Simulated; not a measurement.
# EuCu, PBE: a self-consistent calculation at fixed positions

Program: an electronic-structure code (development build), plane waves with its own PAW datasets. The cell is a known structure type with other elements put in, then strained and with its atoms displaced. It was generated, and needn't be a real material.

## Input

Lengths are in Å, energies in eV and positions fractional. Keys for the starting density, mixing and convergence are left out.

```yaml
crystal:
  lattice:
    - [3.822649, 0.053151, -0.092808]
    - [0.053151, 3.622141, -0.094606]
    - [-0.092808, -0.094606, 3.536635]
  atoms:
    - { symbol: Eu, position: [0.944136, 0.944528, 0.13784] }
    - { symbol: Cu, position: [0.497405, 0.457876, 0.477344] }
kpoints:
  mp_grid: { grid: [5, 5, 5], shift: [0.0, 0.5, 0.5] }
magnetization:
  spin_polarized: false
scf:
  occupations: { method: fermi_dirac }
  lower_state_search: "off"
hamiltonian:
  pseudopotentials: { kind: paw }
  xc: pbe
basis:
  ecutwfc: 420
```

## Result

- Free energy: -15384.9678 eV per cell, -7692.4839 eV per atom (its zero depends on the PAW datasets)
- Energy extrapolated to zero smearing: -15384.5426 eV per cell
- Valence electrons: 36
- k-points at the start of the run: 63
- Spin: not polarised

Electrons near each atom are the smooth valence density's integral over a sphere (radii in Å: Eu 1.40, Cu 1.40). The spheres may overlap, only waves up to 11 Å⁻¹ are summed, and the values aren't ionic charges.

| Atom | Electrons |
|---|---|
| Eu 1 | 14.76 |
| Cu 2 | 18.37 |

Long-wave Fourier components of the smooth valence density, as the integral over the cell of the density times exp(-iG·r), in electrons:

| h k l | d, Å | Re | Im |
|---|---|---|---|
| 1 0 0 | 3.818 | -5.17 | 3.73 |
| 0 1 0 | 3.617 | -4.74 | -0.32 |
| 0 0 1 | 3.530 | -8.34 | -10.6 |
| 1 1 0 | 2.661 | 19.7 | 9.31 |
| 1 0 -1 | 2.658 | 16.5 | 6.27 |
| 0 1 -1 | 2.594 | 16.3 | 9.46 |
| 1 -1 0 | 2.592 | 21.4 | -3.30 |
| 1 0 1 | 2.530 | 20.2 | -1.90 |
| 0 1 1 | 2.463 | 18.9 | 1.29 |
| 1 1 -1 | 2.203 | -12.0 | 5.29 |
| 1 -1 1 | 2.093 | -7.46 | -3.65 |
| 1 -1 -1 | 2.086 | -6.64 | 9.34 |
| 1 1 1 | 2.055 | -4.36 | -5.79 |
| 2 0 0 | 1.909 | 15.1 | 3.87 |

This state isn't known to be the ground state. Spin polarisation was switched off, and a magnetic state may lie much lower.
